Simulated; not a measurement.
# N2H2Na2, PBE: a self-consistent calculation at fixed positions

Program: an electronic-structure code (development build), plane waves with its own PAW datasets. The cell is a known structure type with other elements put in, at an estimated volume. It was generated, and needn't be a real material.

## Input

Lengths are in Å, energies in eV and positions fractional. Keys for the starting density, mixing and convergence are left out.

```yaml
crystal:
  lattice:
    - [3.399197, 0.0, 0.0]
    - [0.0, 3.500817, 0.0]
    - [1.296156, 0.0, 5.809578]
  atoms:
    - { symbol: "N", position: [0.164, 0.25, 0.236] }
    - { symbol: "N", position: [0.836, 0.75, 0.764] }
    - { symbol: H, position: [0.073, 0.25, 0.389] }
    - { symbol: H, position: [0.927, 0.75, 0.611] }
    - { symbol: Na, position: [0.32, 0.25, 0.821] }
    - { symbol: Na, position: [0.68, 0.75, 0.179] }
kpoints:
  mp_grid: { grid: [5, 5, 3], shift: [0.0, 0.0, 0.5] }
magnetization:
  spin_polarized: false
scf:
  occupations: { method: fermi_dirac }
  lower_state_search: "off"
hamiltonian:
  pseudopotentials: { kind: paw }
  xc: pbe
basis:
  ecutwfc: 420
```

## Result

- Free energy: -3769.5906 eV per cell, -628.2651 eV per atom (its zero depends on the PAW datasets)
- Energy extrapolated to zero smearing: -3769.5195 eV per cell
- Valence electrons: 30
- k-points at the start of the run: 24
- Spin: not polarised

Electrons near each atom are the smooth valence density's integral over a sphere (radii in Å: N 1.02, H 0.66, Na 1.40). The spheres may overlap, only waves up to 11 Å⁻¹ are summed, and the values aren't ionic charges.

| Atom | Electrons |
|---|---|
| N 1 | 4.92 |
| N 2 | 4.92 |
| H 3 | 1.24 |
| H 4 | 1.24 |
| Na 5 | 8.42 |
| Na 6 | 8.42 |

Long-wave Fourier components of the smooth valence density, as its integral over the cell times exp(-iG·r), in electrons:

| h k l | d, Å | Re | Im |
|---|---|---|---|
| 0 0 1 | 5.810 | 6.62 | 0.00 |
| 1 0 0 | 3.318 | -0.95 | 0.00 |
| 1 0 1 | 3.196 | 1.57 | 0.00 |
| 0 1 1 | 2.998 | 4.40 | 0.00 |
| 0 1 -1 | 2.998 | -4.40 | 0.00 |
| 0 0 2 | 2.905 | -14.8 | 0.00 |
| 1 0 -1 | 2.644 | -7.50 | 0.00 |
| 1 0 2 | 2.468 | 8.71 | 0.00 |
| 1 1 0 | 2.408 | -16.0 | 0.00 |
| 1 -1 0 | 2.408 | 16.0 | 0.00 |
| 1 1 1 | 2.360 | -12.6 | 0.00 |
| 1 -1 1 | 2.360 | 12.6 | 0.00 |
| 0 1 2 | 2.236 | 8.97 | 0.00 |
| 0 1 -2 | 2.236 | -8.97 | 0.00 |

This state isn't known to be the ground state.
